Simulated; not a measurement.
# Pb2B, PBE: a self-consistent calculation at fixed positions

Program: an electronic-structure code (development build), plane waves with its own PAW datasets. The cell is a known structure type with other elements put in, at an estimated volume. It was generated, and needn't be a real material.

## Input

Lengths are in Å, energies in eV and positions fractional. Keys for the starting density, mixing and convergence are left out.

```yaml
crystal:
  lattice:
    - [2.061751, 3.571053, 0.0]
    - [-2.061751, 3.571053, 0.0]
    - [0.0, 0.0, 5.430755]
  atoms:
    - { symbol: Pb, position: [0.3333, 0.3334, 0.432] }
    - { symbol: Pb, position: [0.6667, 0.6666, 0.568] }
    - { symbol: B, position: [0.0, 0.0, 0.0] }
kpoints:
  mp_grid: { grid: [5, 5, 4], shift: [0.0, 0.0, 0.5] }
magnetization:
  spin_polarized: false
scf:
  occupations: { method: fermi_dirac, width: 0.0328 }
  lower_state_search: "off"
hamiltonian:
  pseudopotentials: { kind: paw }
  xc: pbe
basis:
  ecutwfc: 420
```

## Result

- Free energy: -23960.2899 eV per cell, -7986.7633 eV per atom (its zero depends on the PAW datasets)
- Energy extrapolated to zero smearing: -23960.2842 eV per cell
- Valence electrons: 31
- k-points at the start of the run: 30
- Spin: not polarised

Electrons near each atom are the smooth valence density's integral over a sphere (radii in Å: Pb 1.40, B 1.15). The spheres may overlap, only waves up to 11 Å⁻¹ are summed, and the values aren't ionic charges.

| Atom | Electrons |
|---|---|
| Pb 1 | 12.50 |
| Pb 2 | 12.50 |
| B 3 | 1.93 |

Long-wave Fourier components of the smooth valence density, as its integral over the cell times exp(-iG·r), in electrons:

| h k l | d, Å | Re | Im |
|---|---|---|---|
| 0 0 1 | 5.431 | -18.1 | 0.00 |
| 0 1 0 | 3.571 | -7.22 | 0.00 |
| 1 0 0 | 3.571 | -7.21 | 0.00 |
| 1 1 0 | 3.571 | -7.21 | 0.00 |
| 0 1 1 | 2.984 | 2.59 | 0.00 |
| 0 1 -1 | 2.984 | 13.2 | 0.00 |
| 1 0 1 | 2.984 | 2.58 | 0.00 |
| 1 0 -1 | 2.984 | 13.2 | 0.00 |
| 1 1 1 | 2.984 | 13.2 | 0.00 |
| 1 1 -1 | 2.984 | 2.58 | 0.00 |
| 0 0 2 | 2.715 | 9.76 | 0.00 |
| 0 1 2 | 2.162 | 3.56 | 0.00 |
| 0 1 -2 | 2.162 | -9.16 | 0.00 |
| 1 0 2 | 2.162 | 3.57 | 0.00 |

This state isn't known to be the ground state.
